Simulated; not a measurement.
# B2Br, a composed functional: a self-consistent calculation at fixed positions

Program: an electronic-structure code (development build), plane waves with its own PAW datasets. The cell is a known structure type with other elements put in, at an estimated volume. It was generated, and needn't be a real material.

## Input

Lengths are in Å, energies in eV and positions fractional. Keys for the starting density, mixing and convergence are left out.

```yaml
crystal:
  lattice:
    - [3.530121, 0.0, 0.0]
    - [-1.76506, 3.057174, 0.0]
    - [0.0, 0.0, 3.804492]
  atoms:
    - { symbol: B, position: [0.3333, 0.6667, 0.5] }
    - { symbol: B, position: [0.6666, 0.3333, 0.5] }
    - { symbol: Br, position: [0.0, 0.0, 0.0] }
kpoints:
  mp_grid: { grid: [4, 4, 3], shift: [0, 0, 0] }
magnetization:
  spin_polarized: false
scf:
  occupations: { method: gaussian, width: 0.02 }
hamiltonian:
  pseudopotentials: { kind: paw }
  xc:
    exchange: pbe
    correlation: pbe
    exx: { coeff: 0.22, omega: 0.313 }
basis:
  ecutwfc: 420
```

## Result

The hybrid ran on the mesh above. Its free energy and density were then corrected to a 6×6×5 mesh, by adding the change that a PBE run showed between the two meshes.

- Free energy: -3092.0548 eV per cell, -1030.6849 eV per atom (its zero depends on the PAW datasets)
- Valence electrons: 13
- k-points at the start of the run: 14
- Spin: not polarised

Electrons near each atom are the smooth valence density's integral over a sphere (radii in Å: B 1.15, Br 1.40). The spheres may overlap, only waves up to 11 Å⁻¹ are summed, and the values aren't ionic charges.

| Atom | Electrons |
|---|---|
| B 1 | 2.39 |
| B 2 | 2.39 |
| Br 3 | 6.03 |

Long-wave Fourier components of the smooth valence density, as its integral over the cell times exp(-iG·r), in electrons:

| h k l | d, Å | Re | Im |
|---|---|---|---|
| 0 0 1 | 3.804 | 0.42 | 0.00 |
| 1 -1 0 | 3.057 | 1.64 | 0.00 |
| 1 0 0 | 3.057 | 1.64 | 0.00 |
| 0 1 0 | 3.057 | 1.65 | 0.00 |
| 1 0 1 | 2.383 | 2.37 | 0.00 |
| 1 0 -1 | 2.383 | 2.37 | 0.00 |
| 1 -1 1 | 2.383 | 2.37 | 0.00 |
| 1 -1 -1 | 2.383 | 2.37 | 0.00 |
| 0 1 1 | 2.383 | 2.36 | 0.00 |
| 0 1 -1 | 2.383 | 2.36 | 0.00 |
| 0 0 2 | 1.902 | 1.61 | 0.00 |
| 2 -1 0 | 1.765 | 0.42 | 0.00 |
| 1 -2 0 | 1.765 | 0.40 | 0.00 |
| 1 1 0 | 1.765 | 0.40 | 0.00 |

This state isn't known to be the ground state.
